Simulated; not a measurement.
# Hg4Sb6Br2, r2SCAN: a self-consistent calculation at fixed positions

Program: an electronic-structure code (development build), plane waves with its own PAW datasets. The cell is a known structure type with other elements put in, at an estimated volume. It was generated, and needn't be a real material.

## Input

Lengths are in Å, energies in eV and positions fractional. Keys for the starting density, mixing and convergence are left out.

```yaml
crystal:
  lattice:
    - [4.42306, 5.021982, 0.0]
    - [4.42306, -5.021982, 0.0]
    - [1.670813, 0.0, -8.361611]
  atoms:
    - { symbol: Hg, position: [0.153, 0.847, 0.0] }
    - { symbol: Hg, position: [0.847, 0.153, 0.5] }
    - { symbol: Hg, position: [0.644, 0.36, 0.914] }
    - { symbol: Hg, position: [0.36, 0.644, 0.414] }
    - { symbol: Sb, position: [0.168, 0.074, 0.683] }
    - { symbol: Sb, position: [0.074, 0.168, 0.183] }
    - { symbol: Sb, position: [0.032, 0.452, 0.961] }
    - { symbol: Sb, position: [0.452, 0.032, 0.461] }
    - { symbol: Sb, position: [0.417, 0.323, 0.243] }
    - { symbol: Sb, position: [0.323, 0.417, 0.743] }
    - { symbol: Br, position: [0.623, 0.883, 0.96] }
    - { symbol: Br, position: [0.883, 0.623, 0.46] }
kpoints:
  mp_grid: { grid: [3, 3, 2], shift: [0.0, 0.0, 0.5] }
magnetization:
  spin_polarized: false
scf:
  occupations: { method: fermi_dirac }
  lower_state_search: "off"
hamiltonian:
  pseudopotentials: { kind: paw }
  xc: r2scan
basis:
  ecutwfc: 500
```

## Result

- Free energy: -99891.4994 eV per cell, -8324.2916 eV per atom (its zero depends on the PAW datasets)
- Energy extrapolated to zero smearing: -99891.4968 eV per cell
- Valence electrons: 184
- k-points at the start of the run: 6
- Spin: not polarised

Electrons near each atom are the smooth valence density's integral over a sphere (radii in Å: Hg 1.40, Sb 1.40, Br 1.40). The spheres may overlap, only waves up to 11 Å⁻¹ are summed, and the values aren't ionic charges.

| Atom | Electrons |
|---|---|
| Hg 1 | 18.55 |
| Hg 2 | 18.55 |
| Hg 3 | 18.58 |
| Hg 4 | 18.58 |
| Sb 5 | 13.32 |
| Sb 6 | 13.32 |
| Sb 7 | 13.35 |
| Sb 8 | 13.35 |
| Sb 9 | 13.33 |
| Sb 10 | 13.33 |
| Br 11 | 6.02 |
| Br 12 | 6.02 |

Long-wave Fourier components of the smooth valence density, as its integral over the cell times exp(-iG·r), in electrons:

| h k l | d, Å | Re | Im |
|---|---|---|---|
| 1 0 0 | 6.565 | -0.48 | -33.5 |
| 0 1 0 | 6.565 | -0.48 | -33.5 |
| 0 1 1 | 5.581 | -13.4 | -3.19 |
| 1 0 1 | 5.581 | 13.4 | 3.19 |
| 1 -1 0 | 5.022 | -0.14 | 0.00 |
| 1 0 -1 | 4.828 | 21.1 | -6.04 |
| 0 1 -1 | 4.828 | -21.1 | 6.04 |
| 1 1 0 | 4.337 | 30.7 | -2.68 |
| 1 -1 1 | 4.305 | 9.72 | -31.6 |
| 1 -1 -1 | 4.305 | -9.72 | -31.6 |
| 0 0 2 | 4.181 | 36.0 | 23.5 |
| 0 1 2 | 3.790 | 0.43 | -1.56 |
| 1 0 2 | 3.790 | 0.43 | -1.56 |
| 1 1 2 | 3.357 | 6.19 | 2.83 |

This state isn't known to be the ground state.
